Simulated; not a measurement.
# Ho2S4Na2, PBE: a self-consistent calculation at fixed positions

Program: an electronic-structure code (development build), plane waves with its own PAW datasets. The cell matches entry 4030529 of the Crystallography Open Database, at 1.049 times its volume per atom.

## Input

Lengths are in Å, energies in eV and positions fractional. Keys for the starting density, mixing and convergence are left out.

```yaml
crystal:
  lattice:
    - [0.0, 2.31985907, 13.43778275]
    - [-2.00905152, -1.15991937, 13.43778275]
    - [2.00905152, -1.15991937, 13.43778275]
  atoms:
    - { symbol: Ho, position: [0.0, 0.0, 0.0], spin: 4.0 }
    - { symbol: Ho, position: [0.5, 0.5, 0.5], spin: -4.0 }
    - { symbol: S, position: [0.128745, 0.128745, 0.128745] }
    - { symbol: S, position: [0.628745, 0.628745, 0.628745] }
    - { symbol: S, position: [0.371255, 0.371255, 0.371255] }
    - { symbol: S, position: [0.871255, 0.871255, 0.871255] }
    - { symbol: Na, position: [0.25, 0.25, 0.25] }
    - { symbol: Na, position: [0.75, 0.75, 0.75] }
kpoints:
  mp_grid: { grid: [5, 5, 5], shift: [0.0, 0.0, 0.0] }
magnetization:
  spin_polarized: true
scf:
  occupations: { method: tetrahedron }
hamiltonian:
  pseudopotentials: { kind: paw }
  xc: pbe
basis:
  ecutwfc: 420
```

## Result

- Free energy: -29233.8401 eV per cell, -3654.2300 eV per atom (its zero depends on the PAW datasets)
- Valence electrons: 84
- k-points at the start of the run: 63 (the crystal's symmetry wasn't imposed)
- Spin: collinear
- Total spin moment of the cell: about 0.0 μB

Electrons near each atom are the smooth valence density's integral over a sphere (radii in Å: Ho 1.40, S 1.32, Na 1.40). The spheres may overlap, only waves up to 11 Å⁻¹ are summed, and the values aren't ionic charges. The spin moments are the program's own, from other spheres that don't overlap.

| Atom | Electrons | Spin moment, μB |
|---|---|---|
| Ho 1 | 18.76 | 3.81 |
| Ho 2 | 18.76 | -3.81 |
| S 3 | 5.37 | -0.06 |
| S 4 | 5.37 | 0.06 |
| S 5 | 5.37 | 0.06 |
| S 6 | 5.37 | -0.06 |
| Na 7 | 8.23 | 0.00 |
| Na 8 | 8.23 | 0.00 |

Long-wave Fourier components of the smooth valence density, as its integral over the cell times exp(-iG·r), in electrons:

| h k l | d, Å | Re | Im |
|---|---|---|---|
| 2 2 2 | 6.719 | 23.9 | 0.00 |
| 1 0 1 | 3.429 | 14.5 | 0.00 |
| 1 1 0 | 3.429 | 14.5 | 0.00 |
| 0 1 1 | 3.429 | 14.5 | 0.00 |
| 4 4 4 | 3.359 | 30.5 | 0.00 |
| 2 1 1 | 3.289 | 29.8 | 0.00 |
| 1 1 2 | 3.289 | 29.8 | 0.00 |
| 1 2 1 | 3.289 | 29.8 | 0.00 |
| 3 2 3 | 2.863 | 48.7 | 0.00 |
| 3 3 2 | 2.863 | 48.7 | 0.00 |
| 2 3 3 | 2.863 | 48.7 | 0.00 |
| 4 3 3 | 2.634 | 9.86 | 0.00 |
| 3 4 3 | 2.634 | 9.86 | 0.00 |
| 3 3 4 | 2.634 | 9.86 | 0.00 |

This state isn't known to be the ground state. An open f shell has many self-consistent states, and a run often ends in a higher one.
